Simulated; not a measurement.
# H8Ni2Co4, PBE: a self-consistent calculation at fixed positions

Program: an electronic-structure code (development build), plane waves with its own PAW datasets. The cell is a known structure type with other elements put in, then strained and with its atoms displaced. It was generated, and needn't be a real material.

## Input

Lengths are in Å, energies in eV and positions fractional. Keys for the starting density, mixing and convergence are left out.

```yaml
crystal:
  lattice:
    - [2.943185, 2.958937, 0.003834]
    - [2.990538, -3.00691, -0.003994]
    - [0.339945, -0.010794, -6.066259]
  atoms:
    - { symbol: H, position: [0.282398, 0.261987, 0.561752] }
    - { symbol: H, position: [0.725137, 0.727342, 0.441842] }
    - { symbol: Ni, position: [0.029202, 0.004621, 0.983989] }
    - { symbol: H, position: [0.21609, 0.252544, 0.892417] }
    - { symbol: H, position: [0.774788, 0.749563, 0.143406] }
    - { symbol: H, position: [0.428043, 0.391041, 0.314459] }
    - { symbol: H, position: [0.5603, 0.554331, 0.732227] }
    - { symbol: H, position: [0.237116, 0.780132, 0.984267] }
    - { symbol: H, position: [0.792581, 0.220595, 0.009851] }
    - { symbol: Ni, position: [0.509937, 0.477381, 0.482529] }
    - { symbol: Co, position: [0.619398, 0.023024, 0.755805] }
    - { symbol: Co, position: [0.002763, 0.423279, 0.244405] }
    - { symbol: Co, position: [0.423798, 0.972114, 0.243671] }
    - { symbol: Co, position: [0.030668, 0.560063, 0.770908] }
kpoints:
  mp_grid: { grid: [4, 4, 3], shift: [0.0, 0.5, 0.5] }
magnetization:
  spin_polarized: false
scf:
  occupations: { method: fermi_dirac }
  lower_state_search: "off"
hamiltonian:
  pseudopotentials: { kind: paw }
  xc: pbe
basis:
  ecutwfc: 420
```

## Result

- Free energy: -32301.3980 eV per cell, -2307.2427 eV per atom (its zero depends on the PAW datasets)
- Energy extrapolated to zero smearing: -32301.1525 eV per cell
- Valence electrons: 112
- k-points at the start of the run: 24
- Spin: not polarised

Electrons near each atom are the smooth valence density's integral over a sphere (radii in Å: H 0.66, Ni 1.38, Co 1.39). The spheres may overlap, only waves up to 11 Å⁻¹ are summed, and the values aren't ionic charges.

| Atom | Electrons |
|---|---|
| H 1 | 0.74 |
| H 2 | 0.72 |
| Ni 3 | 19.10 |
| H 4 | 0.78 |
| H 5 | 0.65 |
| H 6 | 1.10 |
| H 7 | 0.64 |
| H 8 | 0.86 |
| H 9 | 0.78 |
| Ni 10 | 19.05 |
| Co 11 | 16.47 |
| Co 12 | 16.54 |
| Co 13 | 16.52 |
| Co 14 | 16.60 |

Long-wave Fourier components of the smooth valence density, as its integral over the cell times exp(-iG·r), in electrons:

| h k l | d, Å | Re | Im |
|---|---|---|---|
| 0 0 1 | 6.066 | 4.71 | -0.32 |
| 0 1 0 | 4.237 | 1.20 | -3.83 |
| 1 0 0 | 4.170 | 3.85 | -1.76 |
| 0 1 1 | 3.544 | 22.2 | 4.65 |
| 1 0 1 | 3.498 | 19.4 | 0.89 |
| 0 1 -1 | 3.407 | 34.3 | -0.39 |
| 1 0 -1 | 3.378 | 42.1 | -8.49 |
| 0 0 2 | 3.033 | -22.1 | 8.46 |
| 1 -1 0 | 2.983 | -16.2 | 2.16 |
| 1 1 0 | 2.962 | -13.1 | 1.53 |
| 1 1 1 | 2.722 | -28.3 | -0.55 |
| 1 -1 -1 | 2.679 | -1.51 | 0.69 |
| 1 -1 1 | 2.674 | -7.01 | 1.15 |
| 1 1 -1 | 2.605 | 24.9 | -6.07 |

This state isn't known to be the ground state.
